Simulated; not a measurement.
# Ga2I6, r2SCAN: a self-consistent calculation at fixed positions

Program: an electronic-structure code (development build), plane waves with its own PAW datasets. The cell is a known structure type with other elements put in, then strained and with its atoms displaced. It was generated, and needn't be a real material.

## Input

Lengths are in Å, energies in eV and positions fractional. Keys for the starting density, mixing and convergence are left out.

```yaml
crystal:
  lattice:
    - [2.955499, -2.409745, -5.755817]
    - [-0.000475, 3.896139, -5.759942]
    - [5.029795, 6.406244, 0.063281]
  atoms:
    - { symbol: Ga, position: [0.19526, 0.607949, 0.597244] }
    - { symbol: Ga, position: [0.788909, 0.409169, 0.397766] }
    - { symbol: I, position: [0.429312, 0.824551, 0.249452] }
    - { symbol: I, position: [0.75095, 0.177278, 0.251624] }
    - { symbol: I, position: [0.070559, 0.500523, 0.248352] }
    - { symbol: I, position: [0.56923, 0.180159, 0.748581] }
    - { symbol: I, position: [0.247976, 0.809439, 0.74998] }
    - { symbol: I, position: [0.932692, 0.497814, 0.753318] }
kpoints:
  mp_grid: { grid: [3, 4, 3], shift: [0.0, 0.5, 0.0] }
magnetization:
  spin_polarized: false
scf:
  occupations: { method: fermi_dirac, width: 0.0259 }
  lower_state_search: "off"
hamiltonian:
  pseudopotentials: { kind: paw }
  xc: r2scan
basis:
  ecutwfc: 500
```

## Result

- Free energy: -52751.1580 eV per cell, -6593.8947 eV per atom (its zero depends on the PAW datasets)
- Energy extrapolated to zero smearing: -52751.1580 eV per cell
- Valence electrons: 128
- k-points at the start of the run: 18
- Spin: not polarised

Electrons near each atom are the smooth valence density's integral over a sphere (radii in Å: Ga 1.40, I 1.40). The spheres may overlap, only waves up to 11 Å⁻¹ are summed, and the values aren't ionic charges.

| Atom | Electrons |
|---|---|
| Ga 1 | 12.14 |
| Ga 2 | 12.08 |
| I 3 | 15.14 |
| I 4 | 15.13 |
| I 5 | 15.12 |
| I 6 | 15.13 |
| I 7 | 15.16 |
| I 8 | 15.13 |

Long-wave Fourier components of the smooth valence density, as its integral over the cell times exp(-iG·r), in electrons:

| h k l | d, Å | Re | Im |
|---|---|---|---|
| 0 0 1 | 7.009 | -19.0 | -0.28 |
| 0 1 1 | 5.833 | 6.34 | -1.47 |
| 1 1 0 | 5.772 | 7.27 | 1.32 |
| 1 0 0 | 5.731 | 6.86 | -0.05 |
| 1 0 -1 | 5.265 | -21.6 | -0.90 |
| 0 1 0 | 5.200 | -22.4 | 1.10 |
| 1 1 1 | 5.188 | -23.6 | 0.22 |
| 0 1 2 | 3.999 | 10.4 | -0.56 |
| 1 1 -1 | 3.966 | 10.0 | -1.02 |
| 1 0 1 | 3.906 | 11.0 | 0.44 |
| 0 0 2 | 3.505 | -62.5 | 0.36 |
| 1 0 -2 | 3.483 | 19.4 | 0.21 |
| 1 -1 -1 | 3.481 | -13.9 | 1.92 |
| 1 2 1 | 3.477 | -16.0 | -1.87 |

This state isn't known to be the ground state.
